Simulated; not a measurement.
# BiIn2Te2S3, PBE: a self-consistent calculation at fixed positions

Program: an electronic-structure code (development build), plane waves with its own PAW datasets. The cell is a crystal's, with a point defect. It was generated, and needn't be a real material.

## Input

Lengths are in Å, energies in eV and positions fractional. Keys for the starting density, mixing and convergence are left out.

```yaml
crystal:
  lattice:
    - [2.120943, 3.642585, -0.031042]
    - [-2.093962, 3.627008, -0.009176]
    - [-0.087008, -0.092398, 16.624212]
  atoms:
    - { symbol: Bi, position: [0.972094, 0.997385, 0.211898] }
    - { symbol: In, position: [0.334651, 0.308039, 0.596779] }
    - { symbol: In, position: [0.664785, 0.684286, 0.393813] }
    - { symbol: Te, position: [0.334818, 0.369525, 0.913645] }
    - { symbol: Te, position: [0.710025, 0.635037, 0.083826] }
    - { symbol: S, position: [0.337523, 0.32849, 0.305947] }
    - { symbol: S, position: [0.652366, 0.722738, 0.694556] }
    - { symbol: S, position: [0.968574, 0.997104, 0.501824] }
kpoints:
  mp_grid: { grid: [5, 5, 1], shift: [0.5, 0.0, 0.0] }
magnetization:
  spin_polarized: false
scf:
  occupations: { method: fermi_dirac }
  lower_state_search: "off"
hamiltonian:
  pseudopotentials: { kind: paw }
  xc: pbe
basis:
  ecutwfc: 420
```

## Result

- Free energy: -40258.3060 eV per cell, -5032.2882 eV per atom (its zero depends on the PAW datasets)
- Energy extrapolated to zero smearing: -40258.1996 eV per cell
- Valence electrons: 91
- k-points at the start of the run: 13
- Spin: not polarised

Electrons near each atom are the smooth valence density's integral over a sphere (radii in Å: Bi 1.40, In 1.40, Te 1.40, S 1.32). The spheres may overlap, only waves up to 11 Å⁻¹ are summed, and the values aren't ionic charges.

| Atom | Electrons |
|---|---|
| Bi 1 | 12.67 |
| In 2 | 11.16 |
| In 3 | 11.27 |
| Te 4 | 13.76 |
| Te 5 | 13.91 |
| S 6 | 5.26 |
| S 7 | 5.01 |
| S 8 | 5.16 |

Long-wave Fourier components of the smooth valence density, as its integral over the cell times exp(-iG·r), in electrons:

| h k l | d, Å | Re | Im |
|---|---|---|---|
| 0 0 1 | 16.623 | 0.19 | -14.4 |
| 0 0 2 | 8.311 | 6.13 | -5.74 |
| 0 0 3 | 5.541 | 1.88 | 9.58 |
| 0 0 4 | 4.156 | -17.0 | 6.04 |
| 1 0 0 | 3.658 | -8.16 | 3.40 |
| 0 1 0 | 3.635 | -10.4 | 0.71 |
| 1 1 0 | 3.635 | -11.2 | 4.16 |
| 1 0 -1 | 3.583 | -14.8 | 11.2 |
| 1 0 1 | 3.561 | 15.2 | -9.06 |
| 1 1 -1 | 3.559 | 12.0 | 8.44 |
| 0 1 1 | 3.553 | 4.14 | -7.22 |
| 0 1 -1 | 3.548 | -19.1 | 8.17 |
| 1 1 1 | 3.542 | -10.4 | -7.19 |
| 1 0 -2 | 3.366 | -15.1 | 5.86 |

This state isn't known to be the ground state.
